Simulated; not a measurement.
# AuEu3O6B2Co3Hf, PBE: a self-consistent calculation at fixed positions

Program: an electronic-structure code (development build), plane waves with its own PAW datasets. The cell is a stack of two films. It was generated, and needn't be a real material.

## Input

Lengths are in Å, energies in eV and positions fractional. Keys for the starting density, mixing and convergence are left out.

```yaml
crystal:
  lattice:
    - [3.36968, -0.00387, -0.011505]
    - [-0.050543, 5.276745, 0.008377]
    - [-0.041042, 0.018912, 11.673936]
  atoms:
    - { symbol: Au, position: [0.559553, 0.324236, 0.641867] }
    - { symbol: Eu, position: [0.264195, 0.796586, 0.123278] }
    - { symbol: Eu, position: [0.233573, 0.829275, 0.473579] }
    - { symbol: O, position: [0.782091, 0.652973, 0.565239] }
    - { symbol: O, position: [0.716096, 0.047221, 0.026186] }
    - { symbol: O, position: [0.279203, 0.105735, 0.277552] }
    - { symbol: O, position: [0.217245, 0.599779, 0.30575] }
    - { symbol: O, position: [0.757045, 0.122898, 0.490354] }
    - { symbol: O, position: [0.752543, 0.569788, 0.098867] }
    - { symbol: Eu, position: [0.770062, 0.340456, 0.293771] }
    - { symbol: B, position: [0.562336, 0.504758, 0.96473] }
    - { symbol: B, position: [0.548174, 0.50906, 0.774895] }
    - { symbol: Co, position: [0.056959, 0.253915, 0.736793] }
    - { symbol: Co, position: [0.039372, 0.522205, 0.870268] }
    - { symbol: Co, position: [0.065893, 0.726066, 0.723313] }
    - { symbol: Hf, position: [0.537532, 0.990515, 0.86376] }
kpoints:
  mp_grid: { grid: [5, 4, 2], shift: [0.5, 0.0, 0.0] }
magnetization:
  spin_polarized: false
scf:
  occupations: { method: fermi_dirac }
  lower_state_search: "off"
hamiltonian:
  pseudopotentials: { kind: paw }
  xc: pbe
basis:
  ecutwfc: 420
```

## Result

- Free energy: -74247.8070 eV per cell, -4640.4879 eV per atom (its zero depends on the PAW datasets)
- Energy extrapolated to zero smearing: -74246.6725 eV per cell
- Valence electrons: 189
- k-points at the start of the run: 22
- Spin: not polarised

Electrons near each atom are the smooth valence density's integral over a sphere (radii in Å: Au 1.40, Eu 1.40, O 0.95, B 1.15, Co 1.39, Hf 1.40). The spheres may overlap, only waves up to 11 Å⁻¹ are summed, and the values aren't ionic charges.

| Atom | Electrons |
|---|---|
| Au 1 | 18.97 |
| Eu 2 | 15.14 |
| Eu 3 | 15.04 |
| O 4 | 5.73 |
| O 5 | 5.65 |
| O 6 | 5.72 |
| O 7 | 5.75 |
| O 8 | 5.64 |
| O 9 | 5.77 |
| Eu 10 | 15.23 |
| B 11 | 2.82 |
| B 12 | 3.66 |
| Co 13 | 18.61 |
| Co 14 | 17.96 |
| Co 15 | 17.32 |
| Hf 16 | 24.12 |

Long-wave Fourier components of the smooth valence density, as its integral over the cell times exp(-iG·r), in electrons:

| h k l | d, Å | Re | Im |
|---|---|---|---|
| 0 0 1 | 11.674 | 2.94 | 38.4 |
| 0 0 2 | 5.837 | -29.3 | 9.17 |
| 0 1 0 | 5.277 | -3.12 | 3.94 |
| 0 1 1 | 4.814 | 12.8 | 8.50 |
| 0 1 -1 | 4.803 | -1.68 | 11.4 |
| 0 1 2 | 3.920 | 20.8 | 31.4 |
| 0 1 -2 | 3.908 | 12.8 | 10.3 |
| 0 0 3 | 3.891 | -10.8 | -3.17 |
| 1 0 0 | 3.369 | 6.56 | -4.49 |
| 1 0 -1 | 3.243 | -3.14 | -7.41 |
| 1 0 1 | 3.231 | -5.59 | 10.3 |
| 0 1 3 | 3.136 | -3.46 | -35.1 |
| 0 1 -3 | 3.127 | -37.1 | -21.9 |
| 1 0 -2 | 2.927 | -19.9 | 10.0 |

This state isn't known to be the ground state.
